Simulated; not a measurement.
# Pb2Sb2O4Cl2, a composed functional: a self-consistent calculation at fixed positions

Program: an electronic-structure code (development build), plane waves with its own PAW datasets. The cell is a slab in vacuum. It was generated, and needn't be a real material.

## Input

Lengths are in Å, energies in eV and positions fractional. Keys for the starting density, mixing and convergence are left out.

```yaml
crystal:
  lattice:
    - [5.403835, 0.0, 0.0]
    - [0.118396, 10.251582, 0.0]
    - [0.0, 0.0, 12.850245]
  atoms:
    - { symbol: Pb, position: [0.746115, 0.08095, 0.07854] }
    - { symbol: Pb, position: [0.272403, 0.493215, 0.159319] }
    - { symbol: Sb, position: [0.72904, 0.731445, 0.062857] }
    - { symbol: Sb, position: [0.233051, 0.847371, 0.185567] }
    - { symbol: O, position: [0.984885, 0.883055, 0.06926] }
    - { symbol: O, position: [0.554839, 0.690352, 0.169143] }
    - { symbol: O, position: [0.008952, 0.698978, 0.189684] }
    - { symbol: O, position: [0.497149, 0.880689, 0.068318] }
    - { symbol: Cl, position: [0.75112, 0.398313, 0.062653] }
    - { symbol: Cl, position: [0.2326, 0.15893, 0.191184] }
kpoints:
  mp_grid: { grid: [4, 2, 1], shift: [0.0, 0.0, 0.0] }
magnetization:
  spin_polarized: false
scf:
  occupations: { method: fermi_dirac }
  lower_state_search: "off"
hamiltonian:
  pseudopotentials: { kind: paw }
  xc: { exchange: { pbe: 0.35, rpw86: 0.65 }, correlation: lyp }
basis:
  ecutwfc: 420
```

## Result

- Free energy: -41387.1738 eV per cell, -4138.7174 eV per atom (its zero depends on the PAW datasets)
- Energy extrapolated to zero smearing: -41387.1704 eV per cell
- Valence electrons: 96
- k-points at the start of the run: 6
- Spin: not polarised

Electrons near each atom are the smooth valence density's integral over a sphere (radii in Å: Pb 1.40, Sb 1.40, O 0.95, Cl 1.28). The spheres may overlap, only waves up to 11 Å⁻¹ are summed, and the values aren't ionic charges.

| Atom | Electrons |
|---|---|
| Pb 1 | 11.73 |
| Pb 2 | 11.68 |
| Sb 3 | 13.98 |
| Sb 4 | 13.28 |
| O 5 | 5.71 |
| O 6 | 5.87 |
| O 7 | 5.68 |
| O 8 | 5.74 |
| Cl 9 | 6.14 |
| Cl 10 | 6.13 |

Long-wave Fourier components of the smooth valence density, as its integral over the cell times exp(-iG·r), in electrons:

| h k l | d, Å | Re | Im |
|---|---|---|---|
| 0 0 1 | 12.850 | 62.5 | -60.9 |
| 0 1 0 | 10.252 | 7.77 | 28.2 |
| 0 1 1 | 8.014 | 25.7 | 14.9 |
| 0 1 -1 | 8.014 | -11.7 | 20.2 |
| 0 0 2 | 6.425 | 1.81 | -64.7 |
| 0 1 2 | 5.444 | 25.1 | -5.86 |
| 0 1 -2 | 5.444 | -12.6 | 2.56 |
| 1 0 0 | 5.404 | -1.10 | 2.20 |
| 0 2 0 | 5.126 | -7.81 | 4.47 |
| 1 0 1 | 4.981 | -13.8 | 13.9 |
| 1 0 -1 | 4.981 | 9.37 | 14.6 |
| 1 1 0 | 4.803 | 2.05 | 2.84 |
| 0 2 1 | 4.761 | -2.62 | 9.98 |
| 0 2 -1 | 4.761 | -4.75 | -0.95 |

This state isn't known to be the ground state.
